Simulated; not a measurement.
# La4Fe2Pb2, PBE +U with spin-orbit coupling: a self-consistent calculation at fixed positions

Program: an electronic-structure code (development build), plane waves with its own PAW datasets. The cell is a known structure type with other elements put in, at an estimated volume. It was generated, and needn't be a real material.

## Input

Lengths are in Å, energies in eV and positions fractional. Keys for the starting density, mixing and convergence are left out.

```yaml
crystal:
  lattice:
    - [5.503437, 0.0, 0.0]
    - [-2.751718, 4.766116, 0.0]
    - [0.0, 0.0, 10.954101]
  atoms:
    - { symbol: La, position: [0.3333, 0.6667, 0.5808] }
    - { symbol: La, position: [0.6666, 0.3333, 0.0808] }
    - { symbol: La, position: [0.3333, 0.6667, 0.9192] }
    - { symbol: La, position: [0.6667, 0.3334, 0.4192] }
    - { symbol: Fe, position: [0.0, 0.0, 0.25], spin: 4, spin_axis: [0.28912, -0.10225, 0.95182] }
    - { symbol: Fe, position: [0.0, 0.0, 0.75], spin: 4, spin_axis: [0.28912, -0.10225, 0.95182] }
    - { symbol: Pb, position: [0.3333, 0.6667, 0.25] }
    - { symbol: Pb, position: [0.6666, 0.3333, 0.75] }
kpoints:
  mp_grid: { grid: [4, 4, 2], shift: [0.0, 0.0, 0.5] }
magnetization:
  noncollinear: true
  spin_orbit: true
scf:
  occupations: { method: fermi_dirac, width: 0.0234 }
hamiltonian:
  pseudopotentials: { kind: paw_fr }
  xc: pbe
  hubbard:
    projectors: all-electron-ortho-atomic
    sites: [{ species: Fe, l: d, u_eff: 4.23 }]
basis:
  ecutwfc: 420
```

## Result

- Free energy: -57867.7843 eV per cell, -7233.4730 eV per atom (its zero depends on the PAW datasets)
- Energy extrapolated to zero smearing: -57867.7757 eV per cell
- Valence electrons: 104
- k-points at the start of the run: 32
- Spin: spinor wavefunctions
- Total spin moment of the cell: about (0.0, 0.0, 4.4) μB

Electrons near each atom are the smooth valence density's integral over a sphere (radii in Å: La 1.40, Fe 1.40, Pb 1.40). The spheres may overlap, only waves up to 11 Å⁻¹ are summed, and the values aren't ionic charges. The spin moments are the program's own, under a smooth weight round each atom that overlaps its neighbours', so an atom can show some of a neighbour's spin and they needn't add up to the total.

| Atom | Electrons | Spin moment (x, y, z), μB |
|---|---|---|
| La 1 | 8.17 | 0.00, 0.00, -0.11 |
| La 2 | 8.18 | 0.00, 0.00, -0.16 |
| La 3 | 8.18 | 0.00, 0.00, -0.16 |
| La 4 | 8.17 | 0.00, 0.00, -0.11 |
| Fe 5 | 14.94 | 0.00, 0.00, 2.78 |
| Fe 6 | 14.94 | 0.00, 0.00, 2.78 |
| Pb 7 | 12.07 | 0.00, 0.00, 0.00 |
| Pb 8 | 12.07 | 0.00, 0.00, 0.00 |

Eigenvalues of the Hubbard occupation matrices (spin and orbital together):

- Fe 5 3d: 0.01 0.02 0.02 0.88 0.89 0.97 0.97 0.98 0.98 0.99
- Fe 6 3d: 0.01 0.02 0.02 0.88 0.89 0.97 0.97 0.98 0.98 0.99

Long-wave Fourier components of the smooth valence density, as its integral over the cell times exp(-iG·r), in electrons:

| h k l | d, Å | Re | Im |
|---|---|---|---|
| 0 0 2 | 5.477 | -35.1 | 0.00 |
| 1 0 0 | 4.766 | 3.13 | -0.01 |
| 0 1 0 | 4.766 | 3.13 | 0.00 |
| 1 -1 0 | 4.766 | 3.12 | -0.01 |
| 1 0 1 | 4.370 | -6.87 | -0.01 |
| 1 0 -1 | 4.370 | 6.82 | 0.00 |
| 0 1 1 | 4.370 | 6.83 | 0.00 |
| 0 1 -1 | 4.370 | -6.87 | 0.00 |
| 1 -1 1 | 4.370 | 6.82 | 0.00 |
| 1 -1 -1 | 4.370 | -6.87 | 0.00 |
| 0 0 3 | 3.651 | 0.10 | 0.00 |
| 1 0 2 | 3.595 | -21.4 | 0.00 |
| 1 0 -2 | 3.595 | -21.4 | 0.00 |
| 0 1 2 | 3.595 | -21.4 | 0.00 |

This state isn't known to be the ground state.
